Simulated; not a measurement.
# I2La2O4H8, r2SCAN: a self-consistent calculation at fixed positions

Program: an electronic-structure code (development build), plane waves with its own PAW datasets. The cell is a known structure type with other elements put in, at an estimated volume. It was generated, and needn't be a real material.

## Input

Lengths are in Å, energies in eV and positions fractional. Keys for the starting density, mixing and convergence are left out.

```yaml
crystal:
  lattice:
    - [5.828562, 0.0, 0.0]
    - [2.854627, 6.731625, 0.0]
    - [1.201171, 3.301462, 6.568129]
  atoms:
    - { symbol: I, position: [0.25309, 0.13252, 0.22338] }
    - { symbol: I, position: [0.74691, 0.86748, 0.77662] }
    - { symbol: La, position: [0.297, 0.406, 0.48] }
    - { symbol: La, position: [0.703, 0.594, 0.52] }
    - { symbol: O, position: [0.985, 0.7067, 0.308] }
    - { symbol: O, position: [0.015, 0.2933, 0.692] }
    - { symbol: O, position: [0.606, 0.4825, 0.3072] }
    - { symbol: O, position: [0.394, 0.5175, 0.6928] }
    - { symbol: H, position: [0.979161, 0.710554, 0.167861] }
    - { symbol: H, position: [0.020839, 0.289446, 0.832139] }
    - { symbol: H, position: [0.071801, 0.81468, 0.287168] }
    - { symbol: H, position: [0.928199, 0.18532, 0.712832] }
    - { symbol: H, position: [0.564661, 0.62891, 0.172618] }
    - { symbol: H, position: [0.435339, 0.37109, 0.827382] }
    - { symbol: H, position: [0.72709, 0.363156, 0.263887] }
    - { symbol: H, position: [0.27291, 0.636844, 0.736113] }
kpoints:
  mp_grid: { grid: [4, 3, 3], shift: [0.5, 0.5, 0.0] }
magnetization:
  spin_polarized: false
scf:
  occupations: { method: fermi_dirac }
  lower_state_search: "off"
hamiltonian:
  pseudopotentials: { kind: paw }
  xc: r2scan
basis:
  ecutwfc: 500
```

## Result

- Free energy: -29984.5101 eV per cell, -1874.0319 eV per atom (its zero depends on the PAW datasets)
- Energy extrapolated to zero smearing: -29984.4038 eV per cell
- Valence electrons: 88
- k-points at the start of the run: 18
- Spin: not polarised

Electrons near each atom are the smooth valence density's integral over a sphere (radii in Å: I 1.40, La 1.40, O 0.95, H 0.66). The spheres may overlap, only waves up to 11 Å⁻¹ are summed, and the values aren't ionic charges.

| Atom | Electrons |
|---|---|
| I 1 | 15.09 |
| I 2 | 15.09 |
| La 3 | 8.72 |
| La 4 | 8.72 |
| O 5 | 6.07 |
| O 6 | 6.07 |
| O 7 | 6.05 |
| O 8 | 6.05 |
| H 9 | 0.87 |
| H 10 | 0.87 |
| H 11 | 0.88 |
| H 12 | 0.88 |
| H 13 | 0.87 |
| H 14 | 0.87 |
| H 15 | 0.87 |
| H 16 | 0.87 |

Long-wave Fourier components of the smooth valence density, as its integral over the cell times exp(-iG·r), in electrons:

| h k l | d, Å | Re | Im |
|---|---|---|---|
| 0 0 1 | 6.568 | -19.1 | 0.00 |
| 0 1 0 | 6.015 | -9.88 | 0.00 |
| 0 1 1 | 5.967 | 9.93 | 0.00 |
| 1 0 0 | 5.364 | -1.49 | 0.00 |
| 1 1 0 | 5.000 | -17.4 | 0.00 |
| 1 1 1 | 4.878 | -13.5 | 0.00 |
| 1 0 -1 | 4.212 | 21.3 | 0.00 |
| 1 0 1 | 4.099 | -15.8 | 0.00 |
| 0 1 -1 | 3.687 | 24.0 | 0.00 |
| 0 1 2 | 3.654 | -22.3 | 0.00 |
| 1 2 1 | 3.539 | -4.51 | 0.00 |
| 1 -1 -1 | 3.458 | 25.8 | 0.00 |
| 1 1 -1 | 3.443 | 7.85 | 0.00 |
| 1 -1 0 | 3.434 | 29.3 | 0.00 |

This state isn't known to be the ground state.
